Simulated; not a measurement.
# KO, LDA: a self-consistent calculation at fixed positions

Program: an electronic-structure code (development build), plane waves with its own PAW datasets. The system is an isolated atom, molecule or cluster in a periodic box.

## Input

Lengths are in Å, energies in eV and positions fractional. Keys for the starting density, mixing and convergence are left out.

```yaml
crystal:
  lattice:
    - [11.434048, 0.0, 0.0]
    - [0.0, 13.211971, 0.0]
    - [0.0, 0.0, 10.342518]
  atoms:
    - { symbol: K, position: [0.407999, 0.704484, 0.305082] }
    - { symbol: O, position: [0.327707, 0.809594, 0.150004] }
kpoints:
  mp_grid: { grid: [1, 1, 1], shift: [0.0, 0.0, 0.0] }
magnetization:
  spin_polarized: false
scf:
  occupations: { method: fermi_dirac, width: 0.0116 }
  lower_state_search: "off"
hamiltonian:
  pseudopotentials: { kind: paw }
  xc: lda
basis:
  ecutwfc: 420
```

## Result

- Free energy: -2047.0574 eV per cell, -1023.5287 eV per atom (its zero depends on the PAW datasets)
- Energy extrapolated to zero smearing: -2047.0418 eV per cell
- Valence electrons: 15
- k-points at the start of the run: 1
- Spin: not polarised

Electrons near each atom are the smooth valence density's integral over a sphere (radii in Å: K 1.40, O 0.95). The spheres may overlap, only waves up to 11 Å⁻¹ are summed, and the values aren't ionic charges.

| Atom | Electrons |
|---|---|
| K 1 | 7.88 |
| O 2 | 5.30 |

Long-wave Fourier components of the smooth valence density, as its integral over the cell times exp(-iG·r), in electrons:

| h k l | d, Å | Re | Im |
|---|---|---|---|
| 0 1 0 | 13.212 | 0.15 | 13.8 |
| 1 0 0 | 11.434 | -9.73 | -10.1 |
| 0 0 1 | 10.342 | 1.14 | -12.7 |
| 1 1 0 | 8.646 | 10.0 | -9.87 |
| 1 -1 0 | 8.646 | -8.57 | 8.14 |
| 0 1 1 | 8.144 | 13.8 | 1.13 |
| 0 1 -1 | 8.144 | -9.60 | 0.82 |
| 1 0 1 | 7.670 | -7.98 | 6.53 |
| 1 0 -1 | 7.670 | 8.84 | -10.2 |
| 1 1 1 | 6.633 | -7.89 | -9.64 |
| 1 1 -1 | 6.633 | 8.73 | 7.45 |
| 1 -1 1 | 6.633 | 4.37 | 4.97 |
| 1 -1 -1 | 6.633 | -10.1 | -8.94 |
| 0 2 0 | 6.606 | -10.7 | 0.14 |

This state isn't known to be the ground state.
